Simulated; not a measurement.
# BiAgCs2Br6, a composed functional: a self-consistent calculation at fixed positions

Program: an electronic-structure code (development build), plane waves with its own PAW datasets. The cell is a known structure type with other elements put in, at an estimated volume, with no exact symmetry. It was generated, and needn't be a real material.

## Input

Lengths are in Å, energies in eV and positions fractional. Keys for the starting density, mixing and convergence are left out.

```yaml
crystal:
  lattice:
    - [-0.0283422, 5.60573899, 5.6209548]
    - [5.59599698, -0.01471431, 5.60732691]
    - [5.58458463, 5.58069875, -0.00330295]
  atoms:
    - { symbol: Bi, position: [0.967038, 0.00425, 0.026216] }
    - { symbol: Ag, position: [0.508887, 0.494643, 0.488041] }
    - { symbol: Cs, position: [0.256517, 0.253652, 0.225915] }
    - { symbol: Cs, position: [0.747083, 0.747454, 0.727834] }
    - { symbol: Br, position: [0.245724, 0.763886, 0.244463] }
    - { symbol: Br, position: [0.269343, 0.742522, 0.7619] }
    - { symbol: Br, position: [0.717747, 0.239006, 0.765331] }
    - { symbol: Br, position: [0.74696, 0.254823, 0.229389] }
    - { symbol: Br, position: [0.249512, 0.24462, 0.739309] }
    - { symbol: Br, position: [0.759732, 0.73809, 0.243834] }
kpoints:
  mp_grid: { grid: [3, 3, 3], shift: [0.5, 0.0, 0.0] }
magnetization:
  spin_polarized: false
scf:
  occupations: { method: gaussian, width: 0.0869 }
  lower_state_search: "off"
hamiltonian:
  pseudopotentials: { kind: paw }
  xc: { exchange: { slater: 0.84, rpbe: 0.16 }, correlation: pbe }
basis:
  ecutwfc: 420
```

## Result

- Free energy: -46515.9716 eV per cell, -4651.5972 eV per atom (its zero depends on the PAW datasets)
- Energy extrapolated to zero smearing: -46515.9716 eV per cell
- Valence electrons: 94
- k-points at the start of the run: 14
- Spin: not polarised

Electrons near each atom are the smooth valence density's integral over a sphere (radii in Å: Bi 1.40, Ag 1.40, Cs 1.40, Br 1.40). The spheres may overlap, only waves up to 11 Å⁻¹ are summed, and the values aren't ionic charges.

| Atom | Electrons |
|---|---|
| Bi 1 | 12.72 |
| Ag 2 | 17.88 |
| Cs 3 | 6.65 |
| Cs 4 | 6.65 |
| Br 5 | 6.03 |
| Br 6 | 6.01 |
| Br 7 | 6.03 |
| Br 8 | 6.11 |
| Br 9 | 6.01 |
| Br 10 | 6.06 |

Long-wave Fourier components of the smooth valence density, as its integral over the cell times exp(-iG·r), in electrons:

| h k l | d, Å | Re | Im |
|---|---|---|---|
| 1 0 0 | 6.500 | -6.71 | 3.28 |
| 0 1 0 | 6.479 | -4.61 | -0.90 |
| 0 0 1 | 6.462 | -2.83 | -3.14 |
| 1 1 1 | 6.456 | -3.28 | -0.67 |
| 1 1 0 | 5.616 | 26.6 | 2.36 |
| 0 1 1 | 5.604 | 26.8 | -1.90 |
| 1 0 1 | 5.601 | 26.9 | -1.79 |
| 1 -1 0 | 3.976 | 25.1 | -0.34 |
| 1 0 -1 | 3.973 | 24.3 | 2.81 |
| 2 1 1 | 3.969 | 25.1 | 0.68 |
| 0 1 -1 | 3.962 | 25.1 | -0.96 |
| 1 2 1 | 3.961 | 25.1 | 1.82 |
| 1 1 2 | 3.947 | 24.9 | 3.56 |
| 2 1 0 | 3.392 | -7.61 | 4.08 |

This state isn't known to be the ground state.
